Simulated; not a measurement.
# Cl6N3B3, a composed functional: a self-consistent calculation at fixed positions

Program: an electronic-structure code (development build), plane waves with its own PAW datasets. The cell is disordered. It was generated, and needn't be a real material.

## Input

Lengths are in Å, energies in eV and positions fractional. Keys for the starting density, mixing and convergence are left out.

```yaml
crystal:
  lattice:
    - [6.156854, 0.101771, 0.74987]
    - [-0.911219, 6.583036, -0.144128]
    - [0.084633, -1.290861, 6.263569]
  atoms:
    - { symbol: Cl, position: [0.949837, 0.573179, 0.730853] }
    - { symbol: Cl, position: [0.553217, 0.228496, 0.619453] }
    - { symbol: Cl, position: [0.129084, 0.282648, 0.946002] }
    - { symbol: "N", position: [0.290214, 0.843738, 0.910317] }
    - { symbol: "N", position: [0.767246, 0.044712, 0.843739] }
    - { symbol: "N", position: [0.806521, 0.462835, 0.232332] }
    - { symbol: Cl, position: [0.01412, 0.209822, 0.391619] }
    - { symbol: Cl, position: [0.811695, 0.838839, 0.147957] }
    - { symbol: Cl, position: [0.46476, 0.171877, 0.17791] }
    - { symbol: B, position: [0.585003, 0.718717, 0.521227] }
    - { symbol: B, position: [0.177115, 0.935804, 0.58398] }
    - { symbol: B, position: [0.496879, 0.558382, 0.964335] }
kpoints:
  mp_grid: { grid: [3, 3, 3], shift: [0.0, 0.0, 0.0] }
magnetization:
  spin_polarized: false
scf:
  occupations: { method: fermi_dirac, width: 0.0423 }
  lower_state_search: "off"
hamiltonian:
  pseudopotentials: { kind: paw }
  xc: { exchange: r2scan, correlation: pbesol }
basis:
  ecutwfc: 500
```

## Result

- Free energy: -8114.9700 eV per cell, -676.2475 eV per atom (its zero depends on the PAW datasets)
- Energy extrapolated to zero smearing: -8114.9302 eV per cell
- Valence electrons: 66
- k-points at the start of the run: 14
- Spin: not polarised

Electrons near each atom are the smooth valence density's integral over a sphere (radii in Å: Cl 1.28, N 1.02, B 1.15). The spheres may overlap, only waves up to 11 Å⁻¹ are summed, and the values aren't ionic charges.

| Atom | Electrons |
|---|---|
| Cl 1 | 6.00 |
| Cl 2 | 6.00 |
| Cl 3 | 5.96 |
| N 4 | 4.08 |
| N 5 | 4.02 |
| N 6 | 4.04 |
| Cl 7 | 5.96 |
| Cl 8 | 5.97 |
| Cl 9 | 5.91 |
| B 10 | 1.72 |
| B 11 | 1.75 |
| B 12 | 1.75 |

Long-wave Fourier components of the smooth valence density, as its integral over the cell times exp(-iG·r), in electrons:

| h k l | d, Å | Re | Im |
|---|---|---|---|
| 0 1 0 | 6.449 | 3.68 | -9.73 |
| 0 0 1 | 6.201 | 6.88 | 1.76 |
| 1 0 0 | 6.123 | 4.27 | 6.48 |
| 0 1 -1 | 5.030 | 5.15 | 4.78 |
| 1 -1 0 | 4.673 | -1.58 | -3.81 |
| 1 0 1 | 4.604 | 4.20 | -1.84 |
| 1 1 0 | 4.240 | -7.40 | -0.75 |
| 1 -1 1 | 4.234 | 1.40 | -3.91 |
| 1 0 -1 | 4.146 | -4.19 | -2.91 |
| 0 1 1 | 4.063 | -1.48 | 2.89 |
| 1 1 -1 | 3.613 | 0.69 | -0.57 |
| 1 1 1 | 3.397 | -6.65 | 4.70 |
| 1 -1 -1 | 3.374 | 2.67 | 9.42 |
| 0 2 0 | 3.225 | -6.81 | -1.54 |

This state isn't known to be the ground state.
